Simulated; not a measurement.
# Zn2Co4O6, a composed functional +U: a self-consistent calculation at fixed positions

Program: an electronic-structure code (development build), plane waves with its own PAW datasets. The cell is a known structure type with other elements put in, at an estimated volume. It was generated, and needn't be a real material.

## Input

Lengths are in Å, energies in eV and positions fractional. Keys for the starting density, mixing and convergence are left out.

```yaml
crystal:
  lattice:
    - [3.902557, 0.0, 0.0]
    - [0.0, 9.122227, 0.0]
    - [0.0, 0.0, 3.112289]
  atoms:
    - { symbol: Zn, position: [0.25, 0.25, 0.369] }
    - { symbol: Zn, position: [0.75, 0.75, 0.631] }
    - { symbol: Co, position: [0.75, 0.086, 0.82] }
    - { symbol: Co, position: [0.75, 0.414, 0.82] }
    - { symbol: Co, position: [0.25, 0.914, 0.18] }
    - { symbol: Co, position: [0.25, 0.586, 0.18] }
    - { symbol: O, position: [0.75, 0.25, 0.453] }
    - { symbol: O, position: [0.25, 0.75, 0.547] }
    - { symbol: O, position: [0.25, 0.094, 0.869] }
    - { symbol: O, position: [0.25, 0.406, 0.869] }
    - { symbol: O, position: [0.75, 0.906, 0.131] }
    - { symbol: O, position: [0.75, 0.594, 0.131] }
kpoints:
  mp_grid: { grid: [5, 2, 6], shift: [0.0, 0.0, 0.5] }
magnetization:
  spin_polarized: false
scf:
  occupations: { method: fermi_dirac }
  lower_state_search: "off"
hamiltonian:
  pseudopotentials: { kind: paw }
  xc: { exchange: { slater: 0.41, b88: 0.59 }, correlation: lyp }
  hubbard:
    projectors: all-electron-ortho-atomic
    sites: [{ species: Co, l: d, u_eff: 6.74 }]
basis:
  ecutwfc: 420
```

## Result

- Free energy: -30279.0348 eV per cell, -2523.2529 eV per atom (its zero depends on the PAW datasets)
- Energy extrapolated to zero smearing: -30278.8989 eV per cell
- Valence electrons: 128
- k-points at the start of the run: 18
- Spin: not polarised

Electrons near each atom are the smooth valence density's integral over a sphere (radii in Å: Zn 1.40, Co 1.39, O 0.95). The spheres may overlap, only waves up to 11 Å⁻¹ are summed, and the values aren't ionic charges.

| Atom | Electrons |
|---|---|
| Zn 1 | 11.91 |
| Zn 2 | 11.91 |
| Co 3 | 17.26 |
| Co 4 | 17.26 |
| Co 5 | 17.26 |
| Co 6 | 17.26 |
| O 7 | 5.78 |
| O 8 | 5.78 |
| O 9 | 5.76 |
| O 10 | 5.76 |
| O 11 | 5.76 |
| O 12 | 5.76 |

Eigenvalues of the Hubbard occupation matrices (for one spin):

- Co 3 3d: 0.23 0.57 0.99 0.99 1.00
- Co 4 3d: 0.23 0.57 0.99 0.99 1.00
- Co 5 3d: 0.23 0.57 0.99 0.99 1.00
- Co 6 3d: 0.23 0.57 0.99 0.99 1.00

Long-wave Fourier components of the smooth valence density, as its integral over the cell times exp(-iG·r), in electrons:

| h k l | d, Å | Re | Im |
|---|---|---|---|
| 0 2 0 | 4.561 | 4.97 | 0.00 |
| 1 1 0 | 3.588 | 8.43 | 0.00 |
| 1 -1 0 | 3.588 | -8.43 | 0.00 |
| 0 0 1 | 3.112 | 13.7 | 0.00 |
| 0 1 1 | 2.946 | 15.4 | 0.00 |
| 0 1 -1 | 2.946 | -15.4 | 0.00 |
| 0 2 1 | 2.571 | 31.3 | 0.00 |
| 0 2 -1 | 2.571 | 31.3 | 0.00 |
| 1 0 1 | 2.433 | -37.9 | 0.00 |
| 1 0 -1 | 2.433 | 37.9 | 0.00 |
| 1 3 0 | 2.399 | 36.7 | 0.00 |
| 1 -3 0 | 2.399 | -36.7 | 0.00 |
| 1 1 1 | 2.351 | 6.90 | 0.00 |
| 1 1 -1 | 2.351 | 6.90 | 0.00 |

This state isn't known to be the ground state.
